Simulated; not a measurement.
# PLiS4ZnCaF6Pd, r2SCAN: a self-consistent calculation at fixed positions

Program: an electronic-structure code (development build), plane waves with its own PAW datasets. The cell is a stack of two films. It was generated, and needn't be a real material.

## Input

Lengths are in Å, energies in eV and positions fractional. Keys for the starting density, mixing and convergence are left out.

```yaml
crystal:
  lattice:
    - [5.813171, -0.093374, 0.132588]
    - [-0.089116, 5.569791, 0.059305]
    - [0.199213, 0.093365, 8.577453]
  atoms:
    - { symbol: P, position: [0.883852, 0.646668, 0.36071] }
    - { symbol: Li, position: [0.381248, 0.677285, 0.070675] }
    - { symbol: S, position: [0.66882, 0.46419, 0.463475] }
    - { symbol: S, position: [0.099355, 0.447993, 0.211827] }
    - { symbol: S, position: [0.090268, 0.900922, 0.467774] }
    - { symbol: S, position: [0.655264, 0.888657, 0.214911] }
    - { symbol: Zn, position: [0.862072, 0.159461, 0.092422] }
    - { symbol: Ca, position: [0.666533, 0.838161, 0.702319] }
    - { symbol: F, position: [0.907749, 0.505359, 0.627487] }
    - { symbol: F, position: [0.124056, 0.490522, 0.882872] }
    - { symbol: F, position: [0.006227, 0.056774, 0.75651] }
    - { symbol: F, position: [0.465036, 0.166769, 0.761594] }
    - { symbol: F, position: [0.580421, 0.714451, 0.931855] }
    - { symbol: F, position: [0.304211, 0.654799, 0.651431] }
    - { symbol: Pd, position: [0.135241, 0.354711, 0.711918] }
kpoints:
  mp_grid: { grid: [3, 3, 2], shift: [0.0, 0.0, 0.5] }
magnetization:
  spin_polarized: false
scf:
  occupations: { method: fermi_dirac }
  lower_state_search: "off"
hamiltonian:
  pseudopotentials: { kind: paw }
  xc: r2scan
basis:
  ecutwfc: 500
```

## Result

- Free energy: -21578.1775 eV per cell, -1438.5452 eV per atom (its zero depends on the PAW datasets)
- Energy extrapolated to zero smearing: -21578.1267 eV per cell
- Valence electrons: 114
- k-points at the start of the run: 9
- Spin: not polarised

Electrons near each atom are the smooth valence density's integral over a sphere (radii in Å: P 1.39, Li 1.40, S 1.32, Zn 1.40, Ca 1.40, F 0.96, Pd 1.40). The spheres may overlap, only waves up to 11 Å⁻¹ are summed, and the values aren't ionic charges.

| Atom | Electrons |
|---|---|
| P 1 | 5.74 |
| Li 2 | 3.98 |
| S 3 | 5.80 |
| S 4 | 5.43 |
| S 5 | 5.34 |
| S 6 | 5.40 |
| Zn 7 | 11.15 |
| Ca 8 | 8.51 |
| F 9 | 6.86 |
| F 10 | 6.89 |
| F 11 | 6.78 |
| F 12 | 6.69 |
| F 13 | 6.78 |
| F 14 | 6.73 |
| Pd 15 | 18.77 |

Long-wave Fourier components of the smooth valence density, as its integral over the cell times exp(-iG·r), in electrons:

| h k l | d, Å | Re | Im |
|---|---|---|---|
| 0 0 1 | 8.569 | -2.32 | 32.8 |
| 1 0 0 | 5.806 | 19.0 | 1.20 |
| 0 1 0 | 5.567 | -13.1 | -2.04 |
| 1 0 1 | 4.914 | 12.5 | 6.24 |
| 0 1 1 | 4.717 | 12.9 | -13.6 |
| 1 0 -1 | 4.706 | -21.4 | 1.10 |
| 0 1 -1 | 4.620 | 1.14 | 2.90 |
| 0 0 2 | 4.285 | -23.6 | -17.9 |
| 1 -1 0 | 4.086 | -1.21 | 34.6 |
| 1 1 0 | 3.954 | -16.5 | -3.91 |
| 1 -1 1 | 3.711 | -12.5 | 25.1 |
| 1 -1 -1 | 3.665 | 10.8 | 15.7 |
| 1 1 1 | 3.657 | 3.50 | -18.7 |
| 1 0 2 | 3.527 | -3.54 | 2.52 |

This state isn't known to be the ground state.
